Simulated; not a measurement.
# N2Ba4H2, a composed functional: a self-consistent calculation at fixed positions

Program: an electronic-structure code (development build), plane waves with its own PAW datasets. The cell is strained, with displaced atoms. It was generated, and needn't be a real material.

## Input

Lengths are in Å, energies in eV and positions fractional. Keys for the starting density, mixing and convergence are left out.

```yaml
crystal:
  lattice:
    - [5.946418, 3.520536, 0.238121]
    - [-2.039519, 3.61992, -0.06781]
    - [0.288229, -2.37972, 7.205177]
  atoms:
    - { symbol: "N", position: [0.259507, 0.706635, 0.479367] }
    - { symbol: "N", position: [0.763512, 0.223997, 0.466468] }
    - { symbol: Ba, position: [0.062197, 0.429223, 0.713291] }
    - { symbol: Ba, position: [0.631197, 0.82795, 0.713489] }
    - { symbol: Ba, position: [0.409192, 0.136461, 0.237086] }
    - { symbol: Ba, position: [0.854748, 0.614759, 0.292966] }
    - { symbol: H, position: [0.015715, 0.021097, 0.987583] }
    - { symbol: H, position: [0.484622, 0.567131, 0.028928] }
kpoints:
  mp_grid: { grid: [3, 5, 3], shift: [0.0, 0.5, 0.5] }
magnetization:
  spin_polarized: false
scf:
  occupations: { method: cold, width: 0.0182 }
  lower_state_search: "off"
hamiltonian:
  pseudopotentials: { kind: paw }
  xc:
    exchange: { pbe: { weight: 1.0, kappa: 0.749, mu: 0.1142 } }
    correlation: pbe
basis:
  ecutwfc: 420
```

## Result

- Free energy: -24153.7669 eV per cell, -3019.2209 eV per atom (its zero depends on the PAW datasets)
- Energy extrapolated to zero smearing: -24153.7669 eV per cell
- Valence electrons: 52
- k-points at the start of the run: 23
- Spin: not polarised

Electrons near each atom are the smooth valence density's integral over a sphere (radii in Å: N 1.02, Ba 1.40, H 0.66). The spheres may overlap, only waves up to 11 Å⁻¹ are summed, and the values aren't ionic charges.

| Atom | Electrons |
|---|---|
| N 1 | 4.44 |
| N 2 | 4.66 |
| Ba 3 | 7.41 |
| Ba 4 | 7.38 |
| Ba 5 | 7.39 |
| Ba 6 | 7.47 |
| H 7 | 0.57 |
| H 8 | 0.59 |

Long-wave Fourier components of the smooth valence density, as its integral over the cell times exp(-iG·r), in electrons:

| h k l | d, Å | Re | Im |
|---|---|---|---|
| 0 0 1 | 7.196 | -13.0 | -1.96 |
| 1 0 0 | 6.883 | 0.30 | 4.46 |
| 1 0 -1 | 5.221 | -1.63 | -5.83 |
| 1 0 1 | 4.759 | -2.18 | 1.07 |
| 0 1 -1 | 4.026 | 5.59 | 0.16 |
| 0 1 0 | 3.954 | -3.14 | 1.94 |
| 0 0 2 | 3.598 | -7.32 | 0.05 |
| 1 1 -1 | 3.542 | -5.18 | 0.47 |
| 2 0 0 | 3.442 | -2.61 | 1.98 |
| 1 -1 0 | 3.442 | -7.70 | 1.39 |
| 1 1 0 | 3.416 | -7.25 | -0.28 |
| 1 -1 1 | 3.412 | -5.62 | -2.46 |
| 1 0 -2 | 3.317 | 2.40 | -4.15 |
| 2 0 -1 | 3.223 | -5.15 | -3.15 |

This state isn't known to be the ground state.
